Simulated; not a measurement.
# BaHgF3, r2SCAN: a self-consistent calculation at fixed positions

Program: an electronic-structure code (development build), plane waves with its own PAW datasets. The cell is a known structure type with other elements put in, then strained and with its atoms displaced. It was generated, and needn't be a real material.

## Input

Lengths are in Å, energies in eV and positions fractional. Keys for the starting density, mixing and convergence are left out.

```yaml
crystal:
  lattice:
    - [4.475241, 0.103326, -0.013508]
    - [0.103326, 4.501857, -0.033652]
    - [-0.013508, -0.033652, 4.549509]
  atoms:
    - { symbol: Ba, position: [0.998284, 0.00241, 0.01271] }
    - { symbol: Hg, position: [0.499903, 0.463985, 0.495671] }
    - { symbol: F, position: [0.011357, 0.498151, 0.491693] }
    - { symbol: F, position: [0.503212, 0.011744, 0.496943] }
    - { symbol: F, position: [0.471499, 0.493709, 0.981465] }
kpoints:
  mp_grid: { grid: [4, 4, 4], shift: [0.5, 0.0, 0.5] }
magnetization:
  spin_polarized: false
scf:
  occupations: { method: fermi_dirac }
  lower_state_search: "off"
hamiltonian:
  pseudopotentials: { kind: paw }
  xc: r2scan
basis:
  ecutwfc: 500
```

## Result

- Free energy: -22224.0492 eV per cell, -4444.8098 eV per atom (its zero depends on the PAW datasets)
- Energy extrapolated to zero smearing: -22224.0272 eV per cell
- Valence electrons: 51
- k-points at the start of the run: 32
- Spin: not polarised

Electrons near each atom are the smooth valence density's integral over a sphere (radii in Å: Ba 1.40, Hg 1.40, F 0.96). The spheres may overlap, only waves up to 11 Å⁻¹ are summed, and the values aren't ionic charges.

| Atom | Electrons |
|---|---|
| Ba 1 | 7.23 |
| Hg 2 | 18.81 |
| F 3 | 6.72 |
| F 4 | 6.74 |
| F 5 | 6.72 |

Long-wave Fourier components of the smooth valence density, as its integral over the cell times exp(-iG·r), in electrons:

| h k l | d, Å | Re | Im |
|---|---|---|---|
| 0 0 1 | 4.549 | -16.7 | -0.65 |
| 0 1 0 | 4.498 | -16.3 | -4.42 |
| 1 0 0 | 4.472 | -16.6 | -1.38 |
| 1 1 0 | 3.247 | 11.1 | 5.05 |
| 0 1 -1 | 3.222 | 11.2 | 3.55 |
| 1 0 -1 | 3.198 | 11.3 | 0.06 |
| 1 0 1 | 3.180 | 11.4 | -1.46 |
| 0 1 1 | 3.175 | 10.8 | 2.70 |
| 1 -1 0 | 3.101 | 10.5 | -1.83 |
| 1 1 -1 | 2.661 | 6.95 | -2.60 |
| 1 1 1 | 2.625 | 6.80 | -1.72 |
| 1 -1 1 | 2.570 | 6.66 | 3.47 |
| 1 -1 -1 | 2.555 | 6.88 | 2.58 |
| 0 0 2 | 2.275 | 24.5 | 1.95 |

This state isn't known to be the ground state.
